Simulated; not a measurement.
# O8P2Ti2K2Nd2S4, PBE: a self-consistent calculation at fixed positions

Program: an electronic-structure code (development build), plane waves with its own PAW datasets. The cell is a stack of two films. It was generated, and needn't be a real material.

## Input

Lengths are in Å, energies in eV and positions fractional. Keys for the starting density, mixing and convergence are left out.

```yaml
crystal:
  lattice:
    - [4.3816, 0.034764, -0.119628]
    - [-0.829811, 7.973009, 0.090741]
    - [-0.289542, 0.093127, 10.792848]
  atoms:
    - { symbol: O, position: [0.335179, 0.721912, 0.295867] }
    - { symbol: O, position: [0.9502, 0.199083, 0.317583] }
    - { symbol: O, position: [0.296541, 0.360652, 0.145775] }
    - { symbol: O, position: [0.719572, 0.885695, 0.101701] }
    - { symbol: P, position: [0.043398, 0.682127, 0.347615] }
    - { symbol: P, position: [0.270735, 0.251466, 0.271341] }
    - { symbol: Ti, position: [0.667033, 0.9723, 0.306138] }
    - { symbol: Ti, position: [0.522142, 0.621784, 0.129355] }
    - { symbol: O, position: [0.672817, 0.178248, 0.017494] }
    - { symbol: O, position: [0.185926, 0.672575, 0.016499] }
    - { symbol: O, position: [0.341022, 0.069445, 0.227219] }
    - { symbol: O, position: [0.822513, 0.567046, 0.239947] }
    - { symbol: K, position: [0.741153, 0.419216, 0.61094] }
    - { symbol: K, position: [0.24911, 0.268483, 0.911528] }
    - { symbol: Nd, position: [0.237573, 0.923978, 0.618365] }
    - { symbol: Nd, position: [0.762312, 0.767859, 0.906609] }
    - { symbol: S, position: [0.236007, 0.207379, 0.453699] }
    - { symbol: S, position: [0.744312, 0.054062, 0.740991] }
    - { symbol: S, position: [0.762877, 0.783366, 0.474972] }
    - { symbol: S, position: [0.240891, 0.628422, 0.767272] }
kpoints:
  mp_grid: { grid: [4, 3, 2], shift: [0.5, 0.5, 0.0] }
magnetization:
  spin_polarized: false
scf:
  occupations: { method: fermi_dirac }
  lower_state_search: "off"
hamiltonian:
  pseudopotentials: { kind: paw }
  xc: pbe
basis:
  ecutwfc: 420
```

## Result

- Free energy: -32398.1153 eV per cell, -1619.9058 eV per atom (its zero depends on the PAW datasets)
- Energy extrapolated to zero smearing: -32397.3964 eV per cell
- Valence electrons: 152
- k-points at the start of the run: 12
- Spin: not polarised

Electrons near each atom are the smooth valence density's integral over a sphere (radii in Å: O 0.95, P 1.39, Ti 1.40, K 1.40, Nd 1.40, S 1.32). The spheres may overlap, only waves up to 11 Å⁻¹ are summed, and the values aren't ionic charges.

| Atom | Electrons |
|---|---|
| O 1 | 5.99 |
| O 2 | 5.95 |
| O 3 | 5.74 |
| O 4 | 5.48 |
| P 5 | 7.15 |
| P 6 | 8.16 |
| Ti 7 | 11.09 |
| Ti 8 | 11.42 |
| O 9 | 5.32 |
| O 10 | 5.59 |
| O 11 | 5.85 |
| O 12 | 5.80 |
| K 13 | 7.84 |
| K 14 | 7.93 |
| Nd 15 | 11.56 |
| Nd 16 | 11.53 |
| S 17 | 5.69 |
| S 18 | 5.34 |
| S 19 | 5.57 |
| S 20 | 5.33 |

Long-wave Fourier components of the smooth valence density, as its integral over the cell times exp(-iG·r), in electrons:

| h k l | d, Å | Re | Im |
|---|---|---|---|
| 0 0 1 | 10.780 | 9.29 | -24.6 |
| 0 1 0 | 7.978 | 10.6 | 16.5 |
| 0 1 1 | 6.468 | -12.6 | 6.14 |
| 0 1 -1 | 6.360 | -10.7 | 5.10 |
| 0 0 2 | 5.390 | -11.7 | -4.62 |
| 0 1 2 | 4.503 | -1.79 | 8.42 |
| 0 1 -2 | 4.430 | -5.79 | -7.29 |
| 1 0 0 | 4.357 | -10.2 | 2.87 |
| 1 0 -1 | 4.115 | -11.1 | -6.56 |
| 0 2 0 | 3.989 | -14.5 | -9.27 |
| 1 -1 0 | 3.986 | 8.76 | 9.25 |
| 1 0 1 | 3.969 | -8.04 | 12.3 |
| 1 -1 -1 | 3.810 | -1.84 | 18.6 |
| 0 2 1 | 3.763 | -30.0 | -11.7 |

This state isn't known to be the ground state.
